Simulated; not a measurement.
# Pb4Bi4Cl4O8, PBE: a self-consistent calculation at fixed positions

Program: an electronic-structure code (development build), plane waves with its own PAW datasets. The cell is disordered. It was generated, and needn't be a real material.

## Input

Lengths are in Å, energies in eV and positions fractional. Keys for the starting density, mixing and convergence are left out.

```yaml
crystal:
  lattice:
    - [6.373369, 0.278556, -0.008279]
    - [-1.769442, 8.164535, -0.770315]
    - [0.656788, 0.926918, 7.783949]
  atoms:
    - { symbol: Pb, position: [0.443678, 0.006617, 0.458487] }
    - { symbol: Pb, position: [0.503307, 0.712842, 0.209083] }
    - { symbol: Pb, position: [0.172574, 0.398784, 0.116335] }
    - { symbol: Pb, position: [0.909057, 0.225491, 0.496999] }
    - { symbol: Bi, position: [0.599393, 0.523093, 0.858872] }
    - { symbol: Bi, position: [0.421231, 0.376163, 0.450561] }
    - { symbol: Bi, position: [0.927831, 0.876319, 0.97835] }
    - { symbol: Bi, position: [0.966976, 0.615645, 0.53431] }
    - { symbol: Cl, position: [0.379709, 0.016071, 0.912559] }
    - { symbol: Cl, position: [0.896863, 0.30214, 0.860758] }
    - { symbol: Cl, position: [0.435798, 0.687131, 0.580976] }
    - { symbol: Cl, position: [0.901747, 0.906769, 0.346565] }
    - { symbol: O, position: [0.539717, 0.228553, 0.722689] }
    - { symbol: O, position: [0.201362, 0.841382, 0.71457] }
    - { symbol: O, position: [0.73215, 0.058638, 0.779449] }
    - { symbol: O, position: [0.079098, 0.688543, 0.200623] }
    - { symbol: O, position: [0.203568, 0.486456, 0.750617] }
    - { symbol: O, position: [0.91984, 0.913166, 0.641404] }
    - { symbol: O, position: [0.582694, 0.828305, 0.802034] }
    - { symbol: O, position: [0.363952, 0.147762, 0.173453] }
kpoints:
  mp_grid: { grid: [3, 2, 3], shift: [0.0, 0.0, 0.5] }
magnetization:
  spin_polarized: false
scf:
  occupations: { method: cold, width: 0.0333 }
  lower_state_search: "off"
hamiltonian:
  pseudopotentials: { kind: paw }
  xc: pbe
basis:
  ecutwfc: 420
```

## Result

- Free energy: -106043.3663 eV per cell, -5302.1683 eV per atom (its zero depends on the PAW datasets)
- Energy extrapolated to zero smearing: -106043.3655 eV per cell
- Valence electrons: 192
- k-points at the start of the run: 10
- Spin: not polarised

Electrons near each atom are the smooth valence density's integral over a sphere (radii in Å: Pb 1.40, Bi 1.40, Cl 1.28, O 0.95). The spheres may overlap, only waves up to 11 Å⁻¹ are summed, and the values aren't ionic charges.

| Atom | Electrons |
|---|---|
| Pb 1 | 11.82 |
| Pb 2 | 11.92 |
| Pb 3 | 11.86 |
| Pb 4 | 11.87 |
| Bi 5 | 12.63 |
| Bi 6 | 12.71 |
| Bi 7 | 12.48 |
| Bi 8 | 12.52 |
| Cl 9 | 5.99 |
| Cl 10 | 6.13 |
| Cl 11 | 6.21 |
| Cl 12 | 6.19 |
| O 13 | 5.36 |
| O 14 | 5.34 |
| O 15 | 5.29 |
| O 16 | 5.41 |
| O 17 | 5.38 |
| O 18 | 5.31 |
| O 19 | 5.35 |
| O 20 | 5.35 |

Long-wave Fourier components of the smooth valence density, as its integral over the cell times exp(-iG·r), in electrons:

| h k l | d, Å | Re | Im |
|---|---|---|---|
| 0 1 0 | 8.268 | -2.29 | 10.8 |
| 0 0 1 | 7.835 | -14.3 | 15.1 |
| 1 0 0 | 6.263 | -6.83 | -3.27 |
| 0 1 1 | 5.748 | 0.68 | 10.8 |
| 0 1 -1 | 5.628 | -1.32 | 4.43 |
| 1 -1 0 | 5.457 | 6.43 | 7.40 |
| 1 0 1 | 5.121 | -17.5 | -0.26 |
| 1 0 -1 | 4.691 | 20.0 | 0.55 |
| 1 1 0 | 4.630 | -3.31 | 16.9 |
| 1 -1 1 | 4.619 | 20.4 | -3.31 |
| 1 -1 -1 | 4.349 | 10.9 | 11.4 |
| 0 2 0 | 4.134 | 1.42 | 12.5 |
| 1 1 1 | 4.130 | -1.75 | 10.3 |
| 0 0 2 | 3.917 | 5.62 | 3.13 |

This state isn't known to be the ground state.
